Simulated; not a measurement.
# Ca6As6, a composed functional: a self-consistent calculation at fixed positions

Program: an electronic-structure code (development build), plane waves with its own PAW datasets. The cell is a slab in vacuum. It was generated, and needn't be a real material.

## Input

Lengths are in Å, energies in eV and positions fractional. Keys for the starting density, mixing and convergence are left out.

```yaml
crystal:
  lattice:
    - [7.793766, 0.0, 0.0]
    - [0.322533, 5.947518, 0.0]
    - [0.0, 0.0, 21.65897892]
  atoms:
    - { symbol: Ca, position: [0.751874, 0.511571, 0.4913342] }
    - { symbol: Ca, position: [0.272251, 0.502673, 0.41339646] }
    - { symbol: Ca, position: [0.214714, 0.498939, 0.60755306] }
    - { symbol: As, position: [0.589617, 0.316964, 0.60588458] }
    - { symbol: As, position: [0.56538, 0.706946, 0.5965761] }
    - { symbol: As, position: [0.583919, 0.223423, 0.39244694] }
    - { symbol: As, position: [0.590685, 0.7655, 0.39694004] }
    - { symbol: As, position: [0.036709, 0.218588, 0.50127972] }
    - { symbol: As, position: [0.066043, 0.799624, 0.50128348] }
    - { symbol: Ca, position: [0.919731, 0.995119, 0.39384873] }
    - { symbol: Ca, position: [0.395027, 0.007599, 0.50190099] }
    - { symbol: Ca, position: [0.887127, 0.010167, 0.59164879] }
kpoints:
  mp_grid: { grid: [3, 3, 1], shift: [0.0, 0.0, 0.0] }
magnetization:
  spin_polarized: false
scf:
  occupations: { method: fermi_dirac }
  lower_state_search: "off"
hamiltonian:
  pseudopotentials: { kind: paw }
  xc: { exchange: { rpw86: 0.28, slater: 0.72 }, correlation: lda }
efield:
  axis: 3
  dipole_correction: true
basis:
  ecutwfc: 420
```

## Result

- Free energy: -39681.4788 eV per cell, -3306.7899 eV per atom (its zero depends on the PAW datasets)
- Energy extrapolated to zero smearing: -39681.3720 eV per cell
- Valence electrons: 150
- k-points at the start of the run: 5
- Spin: not polarised

Electrons near each atom are the smooth valence density's integral over a sphere (radii in Å: Ca 1.40, As 1.40). The spheres may overlap, only waves up to 11 Å⁻¹ are summed, and the values aren't ionic charges.

| Atom | Electrons |
|---|---|
| Ca 1 | 8.57 |
| Ca 2 | 8.42 |
| Ca 3 | 8.38 |
| As 4 | 14.09 |
| As 5 | 14.12 |
| As 6 | 13.96 |
| As 7 | 13.98 |
| As 8 | 14.25 |
| As 9 | 14.24 |
| Ca 10 | 8.49 |
| Ca 11 | 8.47 |
| Ca 12 | 8.58 |

Long-wave Fourier components of the smooth valence density, as the integral over the cell of the density times exp(-iG·r), in electrons:

| h k l | d, Å | Re | Im |
|---|---|---|---|
| 0 0 1 | 21.659 | -129 | -0.46 |
| 0 0 2 | 10.829 | 75.9 | 0.47 |
| 1 0 0 | 7.782 | -14.7 | 15.4 |
| 1 0 1 | 7.324 | 9.49 | -9.80 |
| 1 0 -1 | 7.324 | 5.21 | -11.7 |
| 0 0 3 | 7.220 | -15.7 | 0.10 |
| 1 0 2 | 6.320 | 8.47 | -2.27 |
| 1 0 -2 | 6.320 | 13.3 | 0.61 |
| 0 1 0 | 5.947 | 1.30 | 0.45 |
| 0 1 1 | 5.735 | -1.70 | -9.32 |
| 0 1 -1 | 5.735 | -2.79 | 7.35 |
| 0 0 4 | 5.415 | -26.5 | -0.84 |
| 1 0 3 | 5.293 | -30.7 | 15.0 |
| 1 0 -3 | 5.293 | -31.4 | 12.3 |

This state isn't known to be the ground state.
